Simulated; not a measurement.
# NiPt, HSE06: a self-consistent calculation at fixed positions

Program: an electronic-structure code (development build), plane waves with its own PAW datasets. The cell is a known structure type with other elements put in, at an estimated volume. It was generated, and needn't be a real material.

## Input

Lengths are in Å, energies in eV and positions fractional. Keys for the starting density, mixing and convergence are left out.

```yaml
crystal:
  lattice:
    - [2.941357, 0.0, 0.0]
    - [0.0, 2.941357, 0.0]
    - [0.0, 0.0, 2.941357]
  atoms:
    - { symbol: Ni, position: [0.5, 0.5, 0.5], spin: 2.0 }
    - { symbol: Pt, position: [0.0, 0.0, 0.0] }
kpoints:
  mp_grid: { grid: [6, 6, 6], shift: [0, 0, 0] }
magnetization:
  spin_polarized: true
scf:
  occupations: { method: fermi_dirac, width: 0.0171 }
hamiltonian:
  pseudopotentials: { kind: paw }
  xc: hse06
basis:
  ecutwfc: 420
```

## Result

- Free energy: -18363.2571 eV per cell, -9181.6286 eV per atom (its zero depends on the PAW datasets)
- Energy extrapolated to zero smearing: -18363.2570 eV per cell
- Valence electrons: 36
- k-points at the start of the run: 20
- Spin: collinear
- Total spin moment of the cell: about 1.5 μB

Electrons near each atom are the smooth valence density's integral over a sphere (radii in Å: Ni 1.38, Pt 1.40). The spheres may overlap, only waves up to 11 Å⁻¹ are summed, and the values aren't ionic charges. The spin moments are the program's own, from other spheres that don't overlap.

| Atom | Electrons | Spin moment, μB |
|---|---|---|
| Ni 1 | 17.93 | 1.37 |
| Pt 2 | 17.40 | 0.22 |

Long-wave Fourier components of the smooth valence density, as the integral over the cell of the density times exp(-iG·r), in electrons:

| h k l | d, Å | Re | Im |
|---|---|---|---|
| 0 0 1 | 2.941 | -2.75 | 0.00 |
| 0 1 0 | 2.941 | -2.76 | 0.00 |
| 1 0 0 | 2.941 | -2.76 | 0.00 |
| 0 1 1 | 2.080 | 17.6 | 0.00 |
| 0 1 -1 | 2.080 | 17.6 | 0.00 |
| 1 0 1 | 2.080 | 17.6 | 0.00 |
| 1 0 -1 | 2.080 | 17.6 | 0.00 |
| 1 1 0 | 2.080 | 17.6 | 0.00 |
| 1 -1 0 | 2.080 | 17.5 | 0.00 |
| 1 1 1 | 1.698 | -4.43 | 0.00 |
| 1 1 -1 | 1.698 | -4.43 | 0.00 |
| 1 -1 1 | 1.698 | -4.42 | 0.00 |
| 1 -1 -1 | 1.698 | -4.42 | 0.00 |
| 0 0 2 | 1.471 | 10.8 | 0.00 |

This state isn't known to be the ground state.
